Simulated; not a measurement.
# S4Tl2Co4, r2SCAN +U: a self-consistent calculation at fixed positions

Program: an electronic-structure code (development build), plane waves with its own PAW datasets. The cell matches entry 1524706 of the Crystallography Open Database, at 0.993 times its volume per atom.

## Input

Lengths are in Å, energies in eV and positions fractional. Keys for the starting density, mixing and convergence are left out.

```yaml
crystal:
  lattice:
    - [0.0, 3.73213695, 0.0]
    - [1.86606848, -1.86606848, 6.46265254]
    - [-3.73213695, 0.0, 12.92530509]
  atoms:
    - { symbol: S, position: [0.1737, 0.3474, 0.1737], spin: 0.0 }
    - { symbol: S, position: [0.6737, 0.3474, 0.6737], spin: 0.0 }
    - { symbol: S, position: [0.3263, 0.6526, 0.3263], spin: 0.0 }
    - { symbol: S, position: [0.8263, 0.6526, 0.8263], spin: 0.0 }
    - { symbol: Tl, position: [0.0, 0.0, 0.0], spin: 0.0 }
    - { symbol: Tl, position: [0.5, 0.0, 0.5], spin: 0.0 }
    - { symbol: Co, position: [0.125, 0.25, 0.625], spin: 3.0 }
    - { symbol: Co, position: [0.625, 0.25, 0.125], spin: -3.0 }
    - { symbol: Co, position: [0.375, 0.75, 0.875], spin: 3.0 }
    - { symbol: Co, position: [0.875, 0.75, 0.375], spin: -3.0 }
kpoints:
  mp_grid: { grid: [5, 5, 3], shift: [0.0, 0.5, 0.5] }
magnetization:
  spin_polarized: true
scf:
  occupations: { method: fermi_dirac, width: 0.1059 }
hamiltonian:
  pseudopotentials: { kind: paw }
  xc: r2scan
  hubbard:
    projectors: all-electron-ortho-atomic
    sites: [{ species: Co, l: d, u_eff: 2.97 }]
basis:
  ecutwfc: 500
```

## Result

- Free energy: -47065.0412 eV per cell, -4706.5041 eV per atom (its zero depends on the PAW datasets)
- Energy extrapolated to zero smearing: -47064.9968 eV per cell
- Valence electrons: 118
- k-points at the start of the run: 24
- Spin: collinear
- Total spin moment of the cell: about 0.0 μB

Electrons near each atom are the smooth valence density's integral over a sphere (radii in Å: S 1.32, Tl 1.40, Co 1.39). The spheres may overlap, only waves up to 11 Å⁻¹ are summed, and the values aren't ionic charges. The spin moments are the program's own, from other spheres that don't overlap.

| Atom | Electrons | Spin moment, μB |
|---|---|---|
| S 1 | 5.66 | -0.08 |
| S 2 | 5.66 | 0.08 |
| S 3 | 5.66 | -0.08 |
| S 4 | 5.66 | 0.08 |
| Tl 5 | 11.24 | 0.00 |
| Tl 6 | 11.24 | 0.00 |
| Co 7 | 17.04 | 1.95 |
| Co 8 | 17.04 | -1.95 |
| Co 9 | 17.04 | 1.95 |
| Co 10 | 17.04 | -1.95 |

Long-wave Fourier components of the smooth valence density, as its integral over the cell times exp(-iG·r), in electrons:

| h k l | d, Å | Re | Im |
|---|---|---|---|
| 0 1 2 | 6.463 | -47.7 | 0.00 |
| 0 0 2 | 3.586 | 8.42 | 0.00 |
| 0 1 0 | 3.586 | 8.42 | 0.00 |
| 1 0 1 | 3.586 | 8.33 | 0.00 |
| 1 -1 -1 | 3.586 | 8.33 | 0.00 |
| 0 2 4 | 3.231 | 57.8 | 0.00 |
| 0 1 4 | 2.821 | 22.0 | 0.00 |
| 0 2 2 | 2.821 | 22.0 | 0.00 |
| 1 1 3 | 2.821 | 22.2 | 0.00 |
| 1 -2 -3 | 2.821 | 22.2 | 0.00 |
| 1 0 -1 | 2.639 | -26.8 | 0.00 |
| 1 -1 1 | 2.639 | -26.8 | 0.00 |
| 1 0 3 | 2.443 | 53.3 | 0.00 |
| 1 -1 -3 | 2.443 | 53.3 | 0.00 |

This state isn't known to be the ground state.
